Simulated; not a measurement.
# Mg2LaAg3, a composed functional: a self-consistent calculation at fixed positions

Program: an electronic-structure code (development build), plane waves with its own PAW datasets. The cell is a known structure type with other elements put in, at an estimated volume. It was generated, and needn't be a real material.

## Input

Lengths are in Å, energies in eV and positions fractional. Keys for the starting density, mixing and convergence are left out.

```yaml
crystal:
  lattice:
    - [2.813128, 4.87248, 0.0]
    - [-2.813128, 4.87248, 0.0]
    - [0.0, 0.0, 4.570765]
  atoms:
    - { symbol: Mg, position: [0.3333, 0.3334, 0.0] }
    - { symbol: Mg, position: [0.6666, 0.6667, 0.0] }
    - { symbol: La, position: [0.0, 0.0, 0.0] }
    - { symbol: Ag, position: [0.5, 0.5, 0.5] }
    - { symbol: Ag, position: [0.5, 0.0, 0.5] }
    - { symbol: Ag, position: [0.0, 0.5, 0.5] }
kpoints:
  mp_grid: { grid: [2, 2, 3], shift: [0, 0, 0] }
magnetization:
  spin_polarized: false
scf:
  occupations: { method: fermi_dirac }
hamiltonian:
  pseudopotentials: { kind: paw }
  xc:
    exchange: hjs_pbesol
    correlation: pbesol
    exx: { coeff: 0.348, omega: 0.153 }
basis:
  ecutwfc: 420
```

## Result

The hybrid ran on the mesh above. Its free energy and density were then corrected to a 4×4×4 mesh, by adding the change that a PBEsol run showed between the two meshes.

- Free energy: -32694.5993 eV per cell, -5449.0999 eV per atom (its zero depends on the PAW datasets)
- Valence electrons: 88
- k-points at the start of the run: 6
- Spin: not polarised

Electrons near each atom are the smooth valence density's integral over a sphere (radii in Å: Mg 1.40, La 1.40, Ag 1.40). The spheres may overlap, only waves up to 11 Å⁻¹ are summed, and the values aren't ionic charges.

| Atom | Electrons |
|---|---|
| Mg 1 | 9.12 |
| Mg 2 | 9.12 |
| La 3 | 8.11 |
| Ag 4 | 18.21 |
| Ag 5 | 18.21 |
| Ag 6 | 18.21 |

Long-wave Fourier components of the smooth valence density, as its integral over the cell times exp(-iG·r), in electrons:

| h k l | d, Å | Re | Im |
|---|---|---|---|
| 0 1 0 | 4.872 | -17.6 | 0.00 |
| 1 0 0 | 4.872 | -17.6 | 0.00 |
| 1 1 0 | 4.872 | -17.6 | 0.00 |
| 0 0 1 | 4.571 | -24.0 | 0.00 |
| 0 1 1 | 3.334 | 10.7 | 0.00 |
| 0 1 -1 | 3.334 | 10.7 | 0.00 |
| 1 0 1 | 3.334 | 10.7 | 0.00 |
| 1 0 -1 | 3.334 | 10.7 | 0.00 |
| 1 1 1 | 3.334 | 10.7 | 0.00 |
| 1 1 -1 | 3.334 | 10.7 | 0.00 |
| 1 -1 0 | 2.813 | 5.11 | 0.01 |
| 1 2 0 | 2.813 | 5.11 | 0.00 |
| 2 1 0 | 2.813 | 5.11 | 0.00 |
| 0 2 0 | 2.436 | 27.8 | 0.00 |

This state isn't known to be the ground state.
